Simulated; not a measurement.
# Ag4Eu2Si4, PBE: a self-consistent calculation at fixed positions

Program: an electronic-structure code (development build), plane waves with its own PAW datasets. The cell matches entry 2310072 of the Crystallography Open Database, at 0.993 times its volume per atom.

## Input

Lengths are in Å, energies in eV and positions fractional. Keys for the starting density, mixing and convergence are left out.

```yaml
crystal:
  lattice:
    - [0.0, 4.16005202, 0.0]
    - [2.08002601, -2.08002601, 5.55671217]
    - [-4.16005202, 0.0, 11.11342434]
  atoms:
    - { symbol: Ag, position: [0.125, 0.25, 0.625] }
    - { symbol: Ag, position: [0.625, 0.25, 0.125] }
    - { symbol: Ag, position: [0.375, 0.75, 0.875] }
    - { symbol: Ag, position: [0.875, 0.75, 0.375] }
    - { symbol: Eu, position: [0.0, 0.0, 0.0], spin: -1.67 }
    - { symbol: Eu, position: [0.5, 0.0, 0.5], spin: 1.67 }
    - { symbol: Si, position: [0.189, 0.378, 0.189] }
    - { symbol: Si, position: [0.689, 0.378, 0.689] }
    - { symbol: Si, position: [0.311, 0.622, 0.311] }
    - { symbol: Si, position: [0.811, 0.622, 0.811] }
kpoints:
  mp_grid: { grid: [5, 5, 3], shift: [0.0, 0.0, 0.0] }
magnetization:
  spin_polarized: true
scf:
  occupations: { method: fermi_dirac }
  lower_state_search: "off"
hamiltonian:
  pseudopotentials: { kind: paw }
  xc: pbe
basis:
  ecutwfc: 420
```

## Result

- Free energy: -50441.2459 eV per cell, -5044.1246 eV per atom (its zero depends on the PAW datasets)
- Valence electrons: 126
- Spin: collinear
- Total spin moment of the cell: about 0.0 μB

Electrons near each atom are the smooth valence density's integral over a sphere (radii in Å: Ag 1.40, Eu 1.40, Si 1.40). The spheres may overlap, only waves up to 11 Å⁻¹ are summed, and the values aren't ionic charges. The spin moments are the program's own, from other spheres that don't overlap.

| Atom | Electrons | Spin moment, μB |
|---|---|---|
| Ag 1 | 18.33 | 0.00 |
| Ag 2 | 18.33 | 0.00 |
| Ag 3 | 18.33 | 0.00 |
| Ag 4 | 18.33 | 0.00 |
| Eu 5 | 14.76 | -6.66 |
| Eu 6 | 14.76 | 6.66 |
| Si 7 | 3.41 | 0.00 |
| Si 8 | 3.41 | 0.00 |
| Si 9 | 3.41 | 0.00 |
| Si 10 | 3.41 | 0.00 |

Long-wave Fourier components of the smooth valence density, as the integral over the cell of the density times exp(-iG·r), in electrons:

| h k l | d, Å | Re | Im |
|---|---|---|---|
| 0 1 2 | 5.557 | -38.3 | 0.00 |
| 0 0 2 | 3.896 | 18.0 | 0.00 |
| 0 1 0 | 3.896 | 18.0 | 0.00 |
| 1 0 1 | 3.896 | 18.0 | 0.00 |
| 1 -1 -1 | 3.896 | 18.0 | 0.00 |
| 1 0 -1 | 2.942 | -26.8 | 0.00 |
| 1 -1 1 | 2.942 | -26.8 | 0.00 |
| 0 2 4 | 2.778 | 62.0 | 0.00 |
| 0 1 4 | 2.767 | 20.1 | 0.00 |
| 0 2 2 | 2.767 | 20.1 | 0.00 |
| 1 1 3 | 2.767 | 20.1 | 0.00 |
| 1 -2 -3 | 2.767 | 20.1 | 0.00 |
| 1 0 3 | 2.600 | 61.7 | 0.00 |
| 1 1 1 | 2.600 | 61.7 | 0.00 |

This state isn't known to be the ground state.
